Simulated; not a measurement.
# HoAu3, a composed functional: a self-consistent calculation at fixed positions

Program: an electronic-structure code (development build), plane waves with its own PAW datasets. The cell is a known structure type with other elements put in, at an estimated volume. It was generated, and needn't be a real material.

## Input

Lengths are in Å, energies in eV and positions fractional. Keys for the starting density, mixing and convergence are left out.

```yaml
crystal:
  lattice:
    - [4.350545, 0.0, 0.0]
    - [0.0, 4.350545, 0.0]
    - [0.0, 0.0, 4.350545]
  atoms:
    - { symbol: Ho, position: [0.0, 0.0, 0.0] }
    - { symbol: Au, position: [0.0, 0.5, 0.5] }
    - { symbol: Au, position: [0.5, 0.0, 0.5] }
    - { symbol: Au, position: [0.5, 0.5, 0.0] }
kpoints:
  mp_grid: { grid: [3, 3, 3], shift: [0, 0, 0] }
magnetization:
  spin_polarized: false
scf:
  occupations: { method: fermi_dirac, width: 0.048 }
hamiltonian:
  pseudopotentials: { kind: paw }
  xc: { exchange: pbe, correlation: pbe, exx: { coeff: 0.334 } }
basis:
  ecutwfc: 420
```

## Result

The hybrid ran on the mesh above. Its free energy and density were then corrected to a 4×4×4 mesh, by adding the change that a PBE run showed between the two meshes.

- Free energy: -50762.8426 eV per cell, -12690.7106 eV per atom (its zero depends on the PAW datasets)
- Valence electrons: 78
- Spin: not polarised

Electrons near each atom are the smooth valence density's integral over a sphere (radii in Å: Ho 1.40, Au 1.40). The spheres may overlap, only waves up to 11 Å⁻¹ are summed, and the values aren't ionic charges.

| Atom | Electrons |
|---|---|
| Ho 1 | 18.65 |
| Au 2 | 17.86 |
| Au 3 | 17.86 |
| Au 4 | 17.86 |

Long-wave Fourier components of the smooth valence density, as its integral over the cell times exp(-iG·r), in electrons:

| h k l | d, Å | Re | Im |
|---|---|---|---|
| 0 0 1 | 4.351 | 1.30 | 0.00 |
| 0 1 0 | 4.351 | 1.30 | 0.00 |
| 1 0 0 | 4.351 | 1.30 | 0.00 |
| 0 1 1 | 3.076 | 1.57 | 0.00 |
| 0 1 -1 | 3.076 | 1.56 | 0.00 |
| 1 0 1 | 3.076 | 1.56 | 0.00 |
| 1 0 -1 | 3.076 | 1.57 | 0.00 |
| 1 1 0 | 3.076 | 1.57 | 0.00 |
| 1 -1 0 | 3.076 | 1.56 | 0.00 |
| 1 1 1 | 2.512 | 40.9 | 0.00 |
| 1 1 -1 | 2.512 | 40.9 | 0.00 |
| 1 -1 1 | 2.512 | 40.9 | 0.00 |
| 1 -1 -1 | 2.512 | 40.9 | 0.00 |
| 0 0 2 | 2.175 | 34.4 | 0.00 |

This state isn't known to be the ground state.
